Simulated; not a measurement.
# Li2Mn2V2F8, a composed functional: a self-consistent calculation at fixed positions

Program: an electronic-structure code (development build), plane waves with its own PAW datasets. The cell is a known structure type with other elements put in, then strained and with its atoms displaced. It was generated, and needn't be a real material.

## Input

Lengths are in Å, energies in eV and positions fractional. Keys for the starting density, mixing and convergence are left out.

```yaml
crystal:
  lattice:
    - [3.119032, 4.747721, 0.107258]
    - [3.073535, -4.717722, 0.028214]
    - [-0.149548, -0.057534, -6.777311]
  atoms:
    - { symbol: Li, position: [0.643431, 0.323095, 0.730544] }
    - { symbol: Li, position: [0.337035, 0.678213, 0.26188] }
    - { symbol: Mn, position: [0.999346, 0.010867, 0.999062] }
    - { symbol: Mn, position: [0.982769, 0.986826, 0.48553] }
    - { symbol: V, position: [0.347592, 0.657295, 0.744429] }
    - { symbol: V, position: [0.650713, 0.355319, 0.256191] }
    - { symbol: F, position: [0.723955, 0.76148, 0.744075] }
    - { symbol: F, position: [0.288724, 0.242254, 0.255729] }
    - { symbol: F, position: [0.757516, 0.728262, 0.250316] }
    - { symbol: F, position: [0.2553, 0.281831, 0.748329] }
    - { symbol: F, position: [0.262639, 0.772599, 0.951541] }
    - { symbol: F, position: [0.755253, 0.232659, 0.46521] }
    - { symbol: F, position: [0.753737, 0.272292, 0.038066] }
    - { symbol: F, position: [0.243117, 0.739346, 0.540245] }
kpoints:
  mp_grid: { grid: [4, 4, 3], shift: [0.5, 0.0, 0.5] }
magnetization:
  spin_polarized: false
scf:
  occupations: { method: fermi_dirac }
  lower_state_search: "off"
hamiltonian:
  pseudopotentials: { kind: paw }
  xc: { exchange: r2scan, correlation: pbesol }
basis:
  ecutwfc: 500
```

## Result

- Free energy: -20554.4719 eV per cell, -1468.1766 eV per atom (its zero depends on the PAW datasets)
- Energy extrapolated to zero smearing: -20554.2304 eV per cell
- Valence electrons: 118
- k-points at the start of the run: 24
- Spin: not polarised

Electrons near each atom are the smooth valence density's integral over a sphere (radii in Å: Li 1.40, Mn 1.40, V 1.40, F 0.96). The spheres may overlap, only waves up to 11 Å⁻¹ are summed, and the values aren't ionic charges.

| Atom | Electrons |
|---|---|
| Li 1 | 2.63 |
| Li 2 | 2.53 |
| Mn 3 | 13.89 |
| Mn 4 | 13.99 |
| V 5 | 14.09 |
| V 6 | 13.55 |
| F 7 | 6.75 |
| F 8 | 6.77 |
| F 9 | 6.77 |
| F 10 | 6.75 |
| F 11 | 6.83 |
| F 12 | 6.82 |
| F 13 | 6.81 |
| F 14 | 6.90 |

Long-wave Fourier components of the smooth valence density, as its integral over the cell times exp(-iG·r), in electrons:

| h k l | d, Å | Re | Im |
|---|---|---|---|
| 0 0 1 | 6.772 | -1.97 | -0.50 |
| 1 0 0 | 5.201 | 8.50 | 1.45 |
| 0 1 0 | 5.158 | 10.3 | 0.71 |
| 1 -1 0 | 4.732 | 16.0 | 0.23 |
| 1 0 -1 | 4.219 | -19.4 | 0.07 |
| 0 1 -1 | 4.159 | 19.1 | -1.34 |
| 0 1 1 | 4.050 | -18.0 | -2.20 |
| 1 0 1 | 4.036 | 19.2 | -2.61 |
| 1 -1 -1 | 3.909 | 20.0 | 0.78 |
| 1 -1 1 | 3.849 | -19.9 | -3.42 |
| 0 0 2 | 3.386 | -2.51 | 2.26 |
| 1 1 0 | 3.094 | 41.5 | 1.25 |
| 1 0 -2 | 2.899 | 33.4 | 0.10 |
| 0 1 -2 | 2.867 | 32.4 | -3.97 |

This state isn't known to be the ground state.
